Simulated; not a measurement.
# Sb2Li6, r2SCAN: a self-consistent calculation at fixed positions

Program: an electronic-structure code (development build), plane waves with its own PAW datasets. The cell is a known structure type with other elements put in, at an estimated volume. It was generated, and needn't be a real material.

## Input

Lengths are in Å, energies in eV and positions fractional. Keys for the starting density, mixing and convergence are left out.

```yaml
crystal:
  lattice:
    - [2.766587, 4.79187, 0.0]
    - [-2.766587, 4.79187, 0.0]
    - [0.0, -3.19458, 5.15345]
  atoms:
    - { symbol: Sb, position: [0.182, 0.182, 0.546] }
    - { symbol: Sb, position: [0.818, 0.818, 0.454] }
    - { symbol: Li, position: [0.422, 0.0785, 0.2415] }
    - { symbol: Li, position: [0.741, 0.422, 0.2415] }
    - { symbol: Li, position: [0.0785, 0.741, 0.2415] }
    - { symbol: Li, position: [0.578, 0.9215, 0.7585] }
    - { symbol: Li, position: [0.259, 0.578, 0.7585] }
    - { symbol: Li, position: [0.9215, 0.259, 0.7585] }
kpoints:
  mp_grid: { grid: [4, 4, 4], shift: [0.0, 0.0, 0.0] }
magnetization:
  spin_polarized: false
scf:
  occupations: { method: fermi_dirac }
  lower_state_search: "off"
hamiltonian:
  pseudopotentials: { kind: paw }
  xc: r2scan
basis:
  ecutwfc: 500
```

## Result

- Free energy: -14225.0547 eV per cell, -1778.1318 eV per atom (its zero depends on the PAW datasets)
- Energy extrapolated to zero smearing: -14225.0156 eV per cell
- Valence electrons: 48
- k-points at the start of the run: 14
- Spin: not polarised

Electrons near each atom are the smooth valence density's integral over a sphere (radii in Å: Sb 1.40, Li 1.40). The spheres may overlap, only waves up to 11 Å⁻¹ are summed, and the values aren't ionic charges.

| Atom | Electrons |
|---|---|
| Sb 1 | 13.56 |
| Sb 2 | 13.56 |
| Li 3 | 3.25 |
| Li 4 | 3.25 |
| Li 5 | 3.25 |
| Li 6 | 3.25 |
| Li 7 | 3.25 |
| Li 8 | 3.25 |

Long-wave Fourier components of the smooth valence density, as its integral over the cell times exp(-iG·r), in electrons:

| h k l | d, Å | Re | Im |
|---|---|---|---|
| 0 0 1 | 5.153 | -23.0 | 0.00 |
| 0 1 0 | 4.577 | 9.58 | 0.00 |
| 1 0 0 | 4.577 | 9.58 | 0.00 |
| 1 1 -1 | 4.577 | 9.58 | 0.00 |
| 1 1 0 | 4.073 | -14.8 | 0.00 |
| 0 1 -1 | 4.073 | -14.8 | 0.00 |
| 1 0 -1 | 4.073 | -14.8 | 0.00 |
| 0 1 1 | 3.008 | -2.10 | 0.00 |
| 1 0 1 | 3.008 | -2.10 | 0.00 |
| 1 1 -2 | 3.008 | -2.10 | 0.00 |
| 1 2 -1 | 2.767 | 11.4 | 0.00 |
| 1 -1 0 | 2.767 | 11.4 | 0.00 |
| 2 1 -1 | 2.767 | 11.4 | 0.00 |
| 0 1 -2 | 2.598 | 13.2 | 0.00 |

This state isn't known to be the ground state.
